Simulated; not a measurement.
# BiF3, a composed functional: a self-consistent calculation at fixed positions

Program: an electronic-structure code (development build), plane waves with its own PAW datasets. The cell matches entry 7202532 of the Crystallography Open Database, at 0.973 times its volume per atom.

## Input

Lengths are in Å, energies in eV and positions fractional. Keys for the starting density, mixing and convergence are left out.

```yaml
crystal:
  lattice:
    - [0.0, 2.86517568, 2.86517568]
    - [2.86517568, 0.0, 2.86517568]
    - [2.86517568, 2.86517568, 0.0]
  atoms:
    - { symbol: Bi, position: [0.0, 0.0, 0.0] }
    - { symbol: F, position: [0.5, 0.5, 0.5] }
    - { symbol: F, position: [0.25, 0.25, 0.25] }
    - { symbol: F, position: [0.75, 0.75, 0.75] }
kpoints:
  mp_grid: { grid: [5, 5, 5], shift: [0.0, 0.0, 0.0] }
magnetization:
  spin_polarized: false
scf:
  occupations: { method: fermi_dirac }
  lower_state_search: "off"
hamiltonian:
  pseudopotentials: { kind: paw }
  xc:
    exchange: { pbe: { weight: 1.0, kappa: 0.574, mu: 0.1236 } }
    correlation: pbe
basis:
  ecutwfc: 420
```

## Result

- Free energy: -14617.2004 eV per cell, -3654.3001 eV per atom (its zero depends on the PAW datasets)
- Energy extrapolated to zero smearing: -14617.2004 eV per cell
- Valence electrons: 36
- k-points at the start of the run: 10
- Spin: not polarised

Electrons near each atom are the smooth valence density's integral over a sphere (radii in Å: Bi 1.40, F 0.96). The spheres may overlap, only waves up to 11 Å⁻¹ are summed, and the values aren't ionic charges.

| Atom | Electrons |
|---|---|
| Bi 1 | 12.32 |
| F 2 | 6.65 |
| F 3 | 6.67 |
| F 4 | 6.67 |

Long-wave Fourier components of the smooth valence density, as its integral over the cell times exp(-iG·r), in electrons:

| h k l | d, Å | Re | Im |
|---|---|---|---|
| 0 1 0 | 3.308 | 2.73 | 0.00 |
| 1 0 0 | 3.308 | 2.73 | 0.00 |
| 0 0 1 | 3.308 | 2.73 | 0.00 |
| 1 1 1 | 3.308 | 2.73 | 0.00 |
| 0 1 1 | 2.865 | 2.15 | 0.00 |
| 1 0 1 | 2.865 | 2.15 | 0.00 |
| 1 1 0 | 2.865 | 2.15 | 0.00 |
| 1 -1 0 | 2.026 | 16.7 | 0.00 |
| 0 1 -1 | 2.026 | 16.7 | 0.00 |
| 1 0 -1 | 2.026 | 16.7 | 0.00 |
| 1 2 1 | 2.026 | 16.7 | 0.00 |
| 2 1 1 | 2.026 | 16.7 | 0.00 |
| 1 1 2 | 2.026 | 16.7 | 0.00 |
| 1 -1 1 | 1.728 | 0.04 | 0.00 |

This state isn't known to be the ground state.
